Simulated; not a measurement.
# Br6La2, PBE: a self-consistent calculation at fixed positions

Program: an electronic-structure code (development build), plane waves with its own PAW datasets. The cell is strained, with displaced atoms. It was generated, and needn't be a real material.

## Input

Lengths are in Å, energies in eV and positions fractional. Keys for the starting density, mixing and convergence are left out.

```yaml
crystal:
  lattice:
    - [7.757108, 0.050512, 0.053712]
    - [-3.83481, 6.674978, -0.03042]
    - [0.030427, -0.002331, 4.423339]
  atoms:
    - { symbol: Br, position: [0.383622, 0.291028, 0.254073] }
    - { symbol: Br, position: [0.077456, 0.390931, 0.754418] }
    - { symbol: Br, position: [0.710969, 0.091517, 0.247195] }
    - { symbol: Br, position: [0.620543, 0.708334, 0.748989] }
    - { symbol: Br, position: [0.932302, 0.629141, 0.233361] }
    - { symbol: Br, position: [0.302912, 0.920122, 0.721671] }
    - { symbol: La, position: [0.32631, 0.650322, 0.242022] }
    - { symbol: La, position: [0.665389, 0.331145, 0.748913] }
kpoints:
  mp_grid: { grid: [3, 3, 4], shift: [0.5, 0.5, 0.0] }
magnetization:
  spin_polarized: false
scf:
  occupations: { method: fermi_dirac }
  lower_state_search: "off"
hamiltonian:
  pseudopotentials: { kind: paw }
  xc: pbe
basis:
  ecutwfc: 420
```

## Result

- Free energy: -29214.8985 eV per cell, -3651.8623 eV per atom (its zero depends on the PAW datasets)
- Energy extrapolated to zero smearing: -29214.8985 eV per cell
- Valence electrons: 64
- k-points at the start of the run: 19
- Spin: not polarised

Electrons near each atom are the smooth valence density's integral over a sphere (radii in Å: Br 1.40, La 1.40). The spheres may overlap, only waves up to 11 Å⁻¹ are summed, and the values aren't ionic charges.

| Atom | Electrons |
|---|---|
| Br 1 | 6.16 |
| Br 2 | 6.19 |
| Br 3 | 6.15 |
| Br 4 | 6.14 |
| Br 5 | 6.15 |
| Br 6 | 6.15 |
| La 7 | 8.15 |
| La 8 | 8.14 |

Long-wave Fourier components of the smooth valence density, as its integral over the cell times exp(-iG·r), in electrons:

| h k l | d, Å | Re | Im |
|---|---|---|---|
| 1 0 0 | 6.751 | -9.70 | -0.27 |
| 0 1 0 | 6.700 | -10.6 | -0.34 |
| 1 -1 0 | 6.675 | -11.1 | 0.01 |
| 0 0 1 | 4.423 | 0.01 | -0.04 |
| 1 1 0 | 3.893 | 1.64 | 1.60 |
| 2 -1 0 | 3.878 | 0.35 | 0.33 |
| 1 -2 0 | 3.849 | 2.59 | -1.60 |
| 1 0 1 | 3.719 | -3.03 | 0.04 |
| 1 -1 1 | 3.708 | 3.19 | 0.07 |
| 0 1 -1 | 3.693 | -3.70 | -0.09 |
| 0 1 1 | 3.689 | 1.62 | 0.44 |
| 1 0 -1 | 3.680 | 4.33 | 1.22 |
| 1 -1 -1 | 3.666 | -2.97 | 1.00 |
| 2 0 0 | 3.376 | -5.88 | -0.04 |

This state isn't known to be the ground state.
